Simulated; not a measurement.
# O2Se2Br6, HSE06: a self-consistent calculation at fixed positions

Program: an electronic-structure code (development build), plane waves with its own PAW datasets. The cell is a known structure type with other elements put in, at an estimated volume. It was generated, and needn't be a real material.

## Input

Lengths are in Å, energies in eV and positions fractional. Keys for the starting density, mixing and convergence are left out.

```yaml
crystal:
  lattice:
    - [0.0, 3.932757, 0.0]
    - [8.590396, -1.966378, 0.0]
    - [3.807083, 0.0, -8.685144]
  atoms:
    - { symbol: O, position: [0.731, 0.462, 0.579] }
    - { symbol: O, position: [0.269, 0.538, 0.421] }
    - { symbol: Se, position: [0.196, 0.392, 0.6849] }
    - { symbol: Se, position: [0.804, 0.608, 0.3151] }
    - { symbol: Br, position: [0.33, 0.66, 0.7505] }
    - { symbol: Br, position: [0.67, 0.34, 0.2495] }
    - { symbol: Br, position: [0.6169, 0.2338, 0.9341] }
    - { symbol: Br, position: [0.3831, 0.7662, 0.0659] }
    - { symbol: Br, position: [0.0479, 0.0958, 0.6497] }
    - { symbol: Br, position: [0.9521, 0.9042, 0.3503] }
kpoints:
  mp_grid: { grid: [3, 2, 1], shift: [0, 0, 0] }
magnetization:
  spin_polarized: false
scf:
  occupations: { method: gaussian, width: 0.0682 }
hamiltonian:
  pseudopotentials: { kind: paw }
  xc: hse06
basis:
  ecutwfc: 420
```

## Result

The hybrid ran on the mesh above. Its free energy and density were then corrected to a 5×3×2 mesh, by adding the change that a PBE run showed between the two meshes.

- Free energy: -28775.5515 eV per cell, -2877.5551 eV per atom (its zero depends on the PAW datasets)
- Valence electrons: 86
- k-points at the start of the run: 4
- Spin: not polarised

Electrons near each atom are the smooth valence density's integral over a sphere (radii in Å: O 0.95, Se 1.40, Br 1.40). The spheres may overlap, only waves up to 11 Å⁻¹ are summed, and the values aren't ionic charges.

| Atom | Electrons |
|---|---|
| O 1 | 5.46 |
| O 2 | 5.46 |
| Se 3 | 14.44 |
| Se 4 | 14.44 |
| Br 5 | 5.87 |
| Br 6 | 5.87 |
| Br 7 | 5.86 |
| Br 8 | 5.86 |
| Br 9 | 5.86 |
| Br 10 | 5.86 |

Long-wave Fourier components of the smooth valence density, as its integral over the cell times exp(-iG·r), in electrons:

| h k l | d, Å | Re | Im |
|---|---|---|---|
| 0 0 1 | 8.685 | -18.0 | 0.00 |
| 0 1 0 | 7.868 | -29.3 | 0.00 |
| 0 1 1 | 7.525 | 32.4 | 0.00 |
| 0 1 -1 | 4.929 | -3.19 | 0.00 |
| 0 1 2 | 4.679 | -0.58 | 0.00 |
| 0 0 2 | 4.343 | -17.3 | 0.00 |
| 0 2 1 | 4.288 | -29.0 | 0.00 |
| 0 2 0 | 3.934 | 5.47 | 0.00 |
| 1 -1 0 | 3.815 | 4.66 | 0.00 |
| 1 0 0 | 3.815 | 4.66 | 0.00 |
| 0 2 2 | 3.762 | 13.5 | 0.00 |
| 1 -1 -1 | 3.626 | 10.6 | 0.00 |
| 1 0 1 | 3.626 | 10.5 | 0.00 |
| 1 0 -1 | 3.374 | -31.0 | 0.00 |

This state isn't known to be the ground state.
